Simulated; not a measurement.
# Bi2Cm2, LDA: a self-consistent calculation at fixed positions

Program: an electronic-structure code (development build), plane waves with its own PAW datasets. The cell is strained, with displaced atoms. It was generated, and needn't be a real material.

## Input

Lengths are in Å, energies in eV and positions fractional. Keys for the starting density, mixing and convergence are left out.

```yaml
crystal:
  lattice:
    - [-3.253049, 6.43331, 3.278421]
    - [3.22027, -0.008738, 3.263117]
    - [3.17703, 3.161394, 0.034503]
  atoms:
    - { symbol: Bi, position: [0.016847, 0.049085, 0.970099] }
    - { symbol: Bi, position: [0.493323, 0.483599, 0.991967] }
    - { symbol: Cm, position: [0.258526, 0.800185, 0.530943] }
    - { symbol: Cm, position: [0.734637, 0.221606, 0.55027] }
kpoints:
  mp_grid: { grid: [3, 5, 5], shift: [0.0, 0.0, 0.5] }
magnetization:
  spin_polarized: false
scf:
  occupations: { method: fermi_dirac, width: 0.0488 }
  lower_state_search: "off"
hamiltonian:
  pseudopotentials: { kind: paw }
  xc: lda
basis:
  ecutwfc: 420
```

## Result

- Free energy: -55728.0569 eV per cell, -13932.0142 eV per atom (its zero depends on the PAW datasets)
- Energy extrapolated to zero smearing: -55727.7682 eV per cell
- Valence electrons: 66
- k-points at the start of the run: 38
- Spin: not polarised

Electrons near each atom are the smooth valence density's integral over a sphere (radii in Å: Bi 1.40, Cm 1.40). The spheres may overlap, only waves up to 11 Å⁻¹ are summed, and the values aren't ionic charges.

| Atom | Electrons |
|---|---|
| Bi 1 | 13.01 |
| Bi 2 | 13.09 |
| Cm 3 | 15.49 |
| Cm 4 | 15.43 |

Long-wave Fourier components of the smooth valence density, as its integral over the cell times exp(-iG·r), in electrons:

| h k l | d, Å | Re | Im |
|---|---|---|---|
| 1 0 0 | 7.484 | -2.45 | -2.04 |
| 0 1 0 | 3.909 | 5.48 | -4.52 |
| 0 1 1 | 3.864 | -4.19 | -1.35 |
| 1 0 1 | 3.820 | 0.34 | -0.17 |
| 2 0 0 | 3.742 | -3.75 | -2.24 |
| 1 -1 0 | 3.730 | -3.57 | -0.70 |
| 1 1 1 | 3.716 | -2.39 | 6.42 |
| 0 0 1 | 3.663 | -3.15 | 8.11 |
| 1 1 0 | 3.249 | 36.0 | -3.14 |
| 1 -1 -1 | 3.206 | 36.0 | 6.06 |
| 2 0 1 | 3.191 | 36.6 | -3.34 |
| 2 1 1 | 2.967 | 5.87 | -6.15 |
| 2 -1 0 | 2.962 | -1.88 | 0.69 |
| 1 0 -1 | 2.933 | 2.14 | -1.48 |

This state isn't known to be the ground state.
